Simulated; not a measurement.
# Lu3Bi6O12BrCl2, a composed functional: a self-consistent calculation at fixed positions

Program: an electronic-structure code (development build), plane waves with its own PAW datasets. The cell is a stack of two films. It was generated, and needn't be a real material.

## Input

Lengths are in Å, energies in eV and positions fractional. Keys for the starting density, mixing and convergence are left out.

```yaml
crystal:
  lattice:
    - [3.919442, 0.012617, 0.011584]
    - [-0.030871, -9.644639, 0.005603]
    - [0.03567, -0.007051, 12.001956]
  atoms:
    - { symbol: Lu, position: [0.141631, 0.31509, 0.186755] }
    - { symbol: Bi, position: [0.62756, 0.606698, 0.106609] }
    - { symbol: Bi, position: [0.616687, 0.009273, 0.252923] }
    - { symbol: O, position: [0.15248, 0.50358, 0.068623] }
    - { symbol: O, position: [0.630379, 0.44315, 0.228758] }
    - { symbol: O, position: [0.146437, 0.122812, 0.302597] }
    - { symbol: O, position: [0.665628, 0.193713, 0.13362] }
    - { symbol: Br, position: [0.133428, 0.882429, 0.028189] }
    - { symbol: Cl, position: [0.778086, 0.675493, 0.589863] }
    - { symbol: Cl, position: [0.783866, 0.668517, 0.890314] }
    - { symbol: Lu, position: [0.8054, 0.184137, 0.59224] }
    - { symbol: Lu, position: [0.780495, 0.160933, 0.886327] }
    - { symbol: O, position: [0.277456, 0.024383, 0.58022] }
    - { symbol: O, position: [0.257034, 0.023411, 0.891267] }
    - { symbol: O, position: [0.76709, 0.032705, 0.438389] }
    - { symbol: O, position: [0.783987, 0.023655, 0.736002] }
    - { symbol: O, position: [0.279248, 0.324037, 0.587823] }
    - { symbol: O, position: [0.290711, 0.326127, 0.885876] }
    - { symbol: O, position: [0.784348, 0.33961, 0.439095] }
    - { symbol: O, position: [0.765815, 0.329845, 0.741304] }
    - { symbol: Bi, position: [0.30249, 0.903412, 0.4378] }
    - { symbol: Bi, position: [0.302528, 0.892284, 0.747677] }
    - { symbol: Bi, position: [0.293791, 0.450482, 0.432258] }
    - { symbol: Bi, position: [0.336442, 0.447369, 0.738161] }
kpoints:
  mp_grid: { grid: [5, 2, 2], shift: [0.5, 0.5, 0.0] }
magnetization:
  spin_polarized: false
scf:
  occupations: { method: fermi_dirac, width: 0.1325 }
  lower_state_search: "off"
hamiltonian:
  pseudopotentials: { kind: paw }
  xc: { exchange: { pbe: 0.5, b88: 0.5 }, correlation: pbesol }
basis:
  ecutwfc: 420
```

## Result

- Free energy: -130706.9531 eV per cell, -5446.1230 eV per atom (its zero depends on the PAW datasets)
- Energy extrapolated to zero smearing: -130706.8267 eV per cell
- Valence electrons: 258
- k-points at the start of the run: 10
- Spin: not polarised

Electrons near each atom are the smooth valence density's integral over a sphere (radii in Å: Lu 1.40, Bi 1.40, O 0.95, Br 1.40, Cl 1.28). The spheres may overlap, only waves up to 11 Å⁻¹ are summed, and the values aren't ionic charges.

| Atom | Electrons |
|---|---|
| Lu 1 | 22.84 |
| Bi 2 | 12.74 |
| Bi 3 | 12.78 |
| O 4 | 5.62 |
| O 5 | 5.64 |
| O 6 | 5.60 |
| O 7 | 5.58 |
| Br 8 | 6.05 |
| Cl 9 | 6.16 |
| Cl 10 | 6.20 |
| Lu 11 | 22.87 |
| Lu 12 | 22.75 |
| O 13 | 5.67 |
| O 14 | 5.66 |
| O 15 | 5.64 |
| O 16 | 5.68 |
| O 17 | 5.71 |
| O 18 | 5.59 |
| O 19 | 5.61 |
| O 20 | 5.74 |
| Bi 21 | 12.87 |
| Bi 22 | 12.66 |
| Bi 23 | 12.69 |
| Bi 24 | 12.91 |

Long-wave Fourier components of the smooth valence density, as its integral over the cell times exp(-iG·r), in electrons:

| h k l | d, Å | Re | Im |
|---|---|---|---|
| 0 0 1 | 12.002 | -7.69 | 10.2 |
| 0 1 0 | 9.645 | 16.8 | -68.2 |
| 0 1 1 | 7.522 | -11.4 | 22.7 |
| 0 1 -1 | 7.513 | -14.3 | -11.1 |
| 0 0 2 | 6.001 | -14.0 | -11.9 |
| 0 1 2 | 5.098 | -7.14 | 38.4 |
| 0 1 -2 | 5.092 | 7.86 | -9.61 |
| 0 2 0 | 4.822 | 9.12 | 5.30 |
| 0 2 1 | 4.476 | 2.00 | -28.2 |
| 0 2 -1 | 4.473 | -22.3 | -6.89 |
| 0 0 3 | 4.001 | -39.2 | 11.8 |
| 1 0 0 | 3.919 | -1.23 | 5.66 |
| 0 2 2 | 3.761 | -11.9 | -2.37 |
| 0 2 -2 | 3.757 | -4.52 | -40.2 |

This state isn't known to be the ground state.
